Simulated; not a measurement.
# PtMg, PBE: a self-consistent calculation at fixed positions

Program: an electronic-structure code (development build), plane waves with its own PAW datasets. The cell is a known structure type with other elements put in, then strained and with its atoms displaced. It was generated, and needn't be a real material.

## Input

Lengths are in Å, energies in eV and positions fractional. Keys for the starting density, mixing and convergence are left out.

```yaml
crystal:
  lattice:
    - [3.32347, 0.06732, -0.107428]
    - [0.06732, 3.221784, -0.010457]
    - [-0.107428, -0.010457, 3.272922]
  atoms:
    - { symbol: Pt, position: [0.955108, 0.999382, 0.005678] }
    - { symbol: Mg, position: [0.544506, 0.490136, 0.5019] }
kpoints:
  mp_grid: { grid: [5, 6, 6], shift: [0.0, 0.5, 0.5] }
magnetization:
  spin_polarized: false
scf:
  occupations: { method: fermi_dirac }
  lower_state_search: "off"
hamiltonian:
  pseudopotentials: { kind: paw }
  xc: pbe
basis:
  ecutwfc: 420
```

## Result

- Free energy: -14448.2528 eV per cell, -7224.1264 eV per atom (its zero depends on the PAW datasets)
- Energy extrapolated to zero smearing: -14448.2441 eV per cell
- Valence electrons: 28
- k-points at the start of the run: 90
- Spin: not polarised

Electrons near each atom are the smooth valence density's integral over a sphere (radii in Å: Pt 1.40, Mg 1.40). The spheres may overlap, only waves up to 11 Å⁻¹ are summed, and the values aren't ionic charges.

| Atom | Electrons |
|---|---|
| Pt 1 | 16.90 |
| Mg 2 | 9.17 |

Long-wave Fourier components of the smooth valence density, as its integral over the cell times exp(-iG·r), in electrons:

| h k l | d, Å | Re | Im |
|---|---|---|---|
| 1 0 0 | 3.316 | 4.25 | 5.42 |
| 0 0 1 | 3.268 | 4.35 | -0.32 |
| 0 1 0 | 3.220 | 4.27 | -0.42 |
| 1 0 -1 | 2.407 | 14.2 | 0.95 |
| 1 1 0 | 2.359 | 14.0 | 0.96 |
| 0 1 -1 | 2.299 | 14.1 | 0.77 |
| 0 1 1 | 2.288 | 14.1 | 0.06 |
| 1 -1 0 | 2.264 | 13.3 | 0.06 |
| 1 0 1 | 2.256 | 13.4 | 0.11 |
| 1 1 -1 | 1.959 | 0.26 | 3.10 |
| 1 -1 -1 | 1.898 | 0.23 | 3.59 |
| 1 1 1 | 1.869 | 0.07 | 2.64 |
| 1 -1 1 | 1.826 | 0.11 | 3.16 |
| 2 0 0 | 1.658 | 7.91 | -0.35 |

This state isn't known to be the ground state.
